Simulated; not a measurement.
# K4ZnAs2, PBE: a self-consistent calculation at fixed positions

Program: an electronic-structure code (development build), plane waves with its own PAW datasets. The cell matches entry 8102969 of the Crystallography Open Database, at 0.992 times its volume per atom.

## Input

Lengths are in Å, energies in eV and positions fractional. Keys for the starting density, mixing and convergence are left out.

```yaml
crystal:
  lattice:
    - [5.737927, 0.0, 0.0]
    - [2.868565, 4.969881, 0.0]
    - [2.868834, 1.656627, 8.932023]
  atoms:
    - { symbol: K, position: [0.7912, 0.7912, 0.6264] }
    - { symbol: K, position: [0.2088, 0.2088, 0.3736] }
    - { symbol: K, position: [0.61521, 0.61521, 0.15437] }
    - { symbol: K, position: [0.38479, 0.38479, 0.84563] }
    - { symbol: Zn, position: [0.0, 0.0, 0.0] }
    - { symbol: As, position: [0.91465, 0.91465, 0.25605] }
    - { symbol: As, position: [0.08535, 0.08535, 0.74395] }
kpoints:
  mp_grid: { grid: [4, 4, 2], shift: [0.5, 0.5, 0.5] }
magnetization:
  spin_polarized: false
scf:
  occupations: { method: fermi_dirac }
  lower_state_search: "off"
hamiltonian:
  pseudopotentials: { kind: paw }
  xc: pbe
basis:
  ecutwfc: 420
```

## Result

- Free energy: -19185.6815 eV per cell, -2740.8116 eV per atom (its zero depends on the PAW datasets)
- Energy extrapolated to zero smearing: -19185.6810 eV per cell
- Valence electrons: 78
- k-points at the start of the run: 16
- Spin: not polarised

Electrons near each atom are the smooth valence density's integral over a sphere (radii in Å: K 1.40, Zn 1.40, As 1.40). The spheres may overlap, only waves up to 11 Å⁻¹ are summed, and the values aren't ionic charges.

| Atom | Electrons |
|---|---|
| K 1 | 7.83 |
| K 2 | 7.83 |
| K 3 | 7.84 |
| K 4 | 7.84 |
| Zn 5 | 11.39 |
| As 6 | 14.04 |
| As 7 | 14.04 |

Long-wave Fourier components of the smooth valence density, as its integral over the cell times exp(-iG·r), in electrons:

| h k l | d, Å | Re | Im |
|---|---|---|---|
| 0 0 1 | 8.932 | 8.11 | 0.00 |
| 0 1 0 | 4.886 | 25.8 | 0.00 |
| 1 0 0 | 4.886 | 25.8 | 0.00 |
| 1 1 1 | 4.886 | 25.8 | 0.00 |
| 0 1 1 | 4.660 | 12.2 | 0.00 |
| 1 0 1 | 4.659 | 12.2 | 0.00 |
| 1 1 0 | 4.659 | 12.2 | 0.00 |
| 0 0 2 | 4.466 | -20.3 | 0.00 |
| 0 1 -1 | 3.991 | -9.08 | 0.00 |
| 1 0 -1 | 3.991 | -9.08 | 0.00 |
| 1 1 2 | 3.991 | -9.08 | 0.00 |
| 0 1 2 | 3.644 | 10.6 | 0.00 |
| 1 0 2 | 3.644 | 10.6 | 0.00 |
| 1 1 -1 | 3.644 | 10.6 | 0.00 |

This state isn't known to be the ground state.
